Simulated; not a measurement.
# Nb2Co2S4, LDA: a self-consistent calculation at fixed positions

Program: an electronic-structure code (development build), plane waves with its own PAW datasets. The cell is a known structure type with other elements put in, at an estimated volume. It was generated, and needn't be a real material.

## Input

Lengths are in Å, energies in eV and positions fractional. Keys for the starting density, mixing and convergence are left out.

```yaml
crystal:
  lattice:
    - [4.20372061, 0.0, 0.0]
    - [0.0, 8.22071238, 0.0]
    - [0.03186386, 0.0, 4.20694958]
  atoms:
    - { symbol: Nb, position: [0.75, 0.1976, 0.25] }
    - { symbol: Nb, position: [0.25, 0.8024, 0.75] }
    - { symbol: Co, position: [0.75, 0.5938, 0.25] }
    - { symbol: Co, position: [0.25, 0.4062, 0.75] }
    - { symbol: S, position: [0.75, 0.849, 0.25] }
    - { symbol: S, position: [0.25, 0.151, 0.75] }
    - { symbol: S, position: [0.25, 0.5, 0.25] }
    - { symbol: S, position: [0.75, 0.5, 0.75] }
kpoints:
  mp_grid: { grid: [4, 3, 4], shift: [0.5, 0.0, 0.0] }
magnetization:
  spin_polarized: false
scf:
  occupations: { method: gaussian, width: 0.0458 }
  lower_state_search: "off"
hamiltonian:
  pseudopotentials: { kind: paw }
  xc: lda
basis:
  ecutwfc: 420
```

## Result

- Free energy: -22486.5621 eV per cell, -2810.8203 eV per atom (its zero depends on the PAW datasets)
- Energy extrapolated to zero smearing: -22486.5533 eV per cell
- Valence electrons: 84
- k-points at the start of the run: 16
- Spin: not polarised

Electrons near each atom are the smooth valence density's integral over a sphere (radii in Å: Nb 1.40, Co 1.39, S 1.32). The spheres may overlap, only waves up to 11 Å⁻¹ are summed, and the values aren't ionic charges.

| Atom | Electrons |
|---|---|
| Nb 1 | 10.81 |
| Nb 2 | 10.81 |
| Co 3 | 17.42 |
| Co 4 | 17.42 |
| S 5 | 5.34 |
| S 6 | 5.34 |
| S 7 | 5.58 |
| S 8 | 5.58 |

Long-wave Fourier components of the smooth valence density, as its integral over the cell times exp(-iG·r), in electrons:

| h k l | d, Å | Re | Im |
|---|---|---|---|
| 0 1 0 | 8.221 | -23.9 | 0.00 |
| 0 2 0 | 4.110 | 2.28 | 0.00 |
| 0 1 1 | 3.745 | 5.62 | 0.00 |
| 0 1 -1 | 3.745 | -5.62 | 0.00 |
| 1 1 0 | 3.743 | -5.58 | 0.00 |
| 1 -1 0 | 3.743 | 5.58 | 0.00 |
| 1 0 1 | 2.985 | 38.4 | 0.00 |
| 1 0 -1 | 2.962 | -38.2 | 0.00 |
| 0 2 1 | 2.940 | -26.4 | 0.00 |
| 0 2 -1 | 2.940 | 26.4 | 0.00 |
| 1 2 0 | 2.939 | 26.4 | 0.00 |
| 1 -2 0 | 2.939 | -26.4 | 0.00 |
| 1 1 1 | 2.806 | -9.05 | 0.00 |
| 1 -1 1 | 2.806 | -9.05 | 0.00 |

This state isn't known to be the ground state.
